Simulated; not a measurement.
# OsO2K2Cl4, r2SCAN: a self-consistent calculation at fixed positions

Program: an electronic-structure code (development build), plane waves with its own PAW datasets. The cell is disordered. It was generated, and needn't be a real material.

## Input

Lengths are in Å, energies in eV and positions fractional. Keys for the starting density, mixing and convergence are left out.

```yaml
crystal:
  lattice:
    - [5.90979, -0.186956, -1.237608]
    - [-0.244633, 6.026184, -0.230026]
    - [1.688373, 0.009327, 6.524473]
  atoms:
    - { symbol: Os, position: [0.303448, 0.698701, 0.97407] }
    - { symbol: O, position: [0.86478, 0.269131, 0.517794] }
    - { symbol: O, position: [0.50913, 0.325265, 0.987945] }
    - { symbol: K, position: [0.983375, 0.174233, 0.943013] }
    - { symbol: K, position: [0.090338, 0.738529, 0.484099] }
    - { symbol: Cl, position: [0.772128, 0.656682, 0.890747] }
    - { symbol: Cl, position: [0.483172, 0.068063, 0.711493] }
    - { symbol: Cl, position: [0.254924, 0.240739, 0.357624] }
    - { symbol: Cl, position: [0.579644, 0.512125, 0.467066] }
kpoints:
  mp_grid: { grid: [3, 3, 3], shift: [0.0, 0.5, 0.5] }
magnetization:
  spin_polarized: false
scf:
  occupations: { method: methfessel_paxton, width: 0.0347 }
  lower_state_search: "off"
hamiltonian:
  pseudopotentials: { kind: paw }
  xc: r2scan
basis:
  ecutwfc: 500
```

## Result

- Free energy: -19942.6527 eV per cell, -2215.8503 eV per atom (its zero depends on the PAW datasets)
- Energy extrapolated to zero smearing: -19942.6533 eV per cell
- Valence electrons: 74
- k-points at the start of the run: 14
- Spin: not polarised

Electrons near each atom are the smooth valence density's integral over a sphere (radii in Å: Os 1.40, O 0.95, K 1.40, Cl 1.28). The spheres may overlap, only waves up to 11 Å⁻¹ are summed, and the values aren't ionic charges.

| Atom | Electrons |
|---|---|
| Os 1 | 14.03 |
| O 2 | 5.22 |
| O 3 | 5.23 |
| K 4 | 7.80 |
| K 5 | 7.80 |
| Cl 6 | 6.07 |
| Cl 7 | 5.96 |
| Cl 8 | 6.02 |
| Cl 9 | 6.00 |

Long-wave Fourier components of the smooth valence density, as the integral over the cell of the density times exp(-iG·r), in electrons:

| h k l | d, Å | Re | Im |
|---|---|---|---|
| 0 0 1 | 6.726 | 6.75 | 9.04 |
| 1 0 0 | 6.023 | -3.14 | -9.18 |
| 0 1 0 | 6.018 | -8.16 | 0.05 |
| 1 0 1 | 4.588 | -11.2 | -8.12 |
| 0 1 -1 | 4.584 | 2.17 | 2.72 |
| 1 -1 0 | 4.393 | -4.06 | -2.05 |
| 0 1 1 | 4.392 | -3.55 | 9.94 |
| 1 0 -1 | 4.392 | -0.45 | -3.49 |
| 1 1 0 | 4.133 | 14.1 | -2.73 |
| 1 -1 1 | 3.789 | -0.24 | 2.97 |
| 1 -1 -1 | 3.576 | 0.23 | 15.2 |
| 1 1 1 | 3.523 | 8.37 | -1.95 |
| 1 1 -1 | 3.521 | 5.33 | -0.65 |
| 0 0 2 | 3.363 | 28.0 | 15.2 |

This state isn't known to be the ground state.
